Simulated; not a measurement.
# Th2Se4, HSE06: a self-consistent calculation at fixed positions

Program: an electronic-structure code (development build), plane waves with its own PAW datasets. The cell is a crystal's, with a point defect. It was generated, and needn't be a real material. It carries a charge of +1 e.

## Input

Lengths are in Å, energies in eV and positions fractional. Keys for the starting density, mixing and convergence are left out.

```yaml
crystal:
  lattice:
    - [4.213488, -0.028672, -0.061153]
    - [-0.028672, 4.351675, -0.059379]
    - [-0.126581, -0.122909, 8.825359]
  atoms:
    - { symbol: Th, position: [0.022261, 0.962246, 0.995111] }
    - { symbol: Se, position: [0.501303, 0.521315, 0.999303] }
    - { symbol: Se, position: [0.465245, 0.994004, 0.618006] }
    - { symbol: Se, position: [0.018958, 0.530067, 0.382762] }
    - { symbol: Se, position: [0.501605, 0.965584, 0.273651] }
    - { symbol: Th, position: [0.000915, 0.488987, 0.725076] }
kpoints:
  mp_grid: { grid: [3, 3, 1], shift: [0, 0, 0] }
magnetization:
  spin_polarized: false
scf:
  occupations: { method: fermi_dirac }
hamiltonian:
  pseudopotentials: { kind: paw }
  xc: hse06
total_charge: 1
basis:
  ecutwfc: 420
```

## Result

The hybrid ran on the mesh above. Its free energy and density were then corrected to a 4×4×2 mesh, by adding the change that a PBE run showed between the two meshes.

- Free energy: -48369.0653 eV per cell, -8061.5109 eV per atom (its zero depends on the PAW datasets)
- Valence electrons: 87
- k-points at the start of the run: 5
- Spin: not polarised

Electrons near each atom are the smooth valence density's integral over a sphere (radii in Å: Th 1.40, Se 1.40). The spheres may overlap, only waves up to 11 Å⁻¹ are summed, and the values aren't ionic charges.

| Atom | Electrons |
|---|---|
| Th 1 | 8.47 |
| Se 2 | 15.13 |
| Se 3 | 14.85 |
| Se 4 | 14.62 |
| Se 5 | 14.64 |
| Th 6 | 8.43 |

Long-wave Fourier components of the smooth valence density, as the integral over the cell of the density times exp(-iG·r), in electrons:

| h k l | d, Å | Re | Im |
|---|---|---|---|
| 0 0 1 | 8.820 | -0.93 | -4.49 |
| 0 0 2 | 4.410 | 3.31 | 2.40 |
| 0 1 0 | 4.350 | -0.10 | 8.62 |
| 1 0 0 | 4.212 | -13.0 | -5.09 |
| 0 1 -1 | 3.945 | -12.1 | 1.65 |
| 0 1 1 | 3.859 | -3.77 | -0.13 |
| 1 0 -1 | 3.845 | -7.17 | 0.84 |
| 1 0 1 | 3.758 | -5.11 | 3.70 |
| 0 1 -2 | 3.141 | -11.3 | 18.3 |
| 1 0 -2 | 3.091 | 0.84 | -18.3 |
| 0 1 2 | 3.055 | -16.4 | -16.6 |
| 1 -1 0 | 3.047 | -21.7 | -0.11 |
| 1 1 0 | 3.005 | -20.7 | -3.03 |
| 1 0 2 | 3.002 | -1.38 | 16.3 |

This state isn't known to be the ground state.
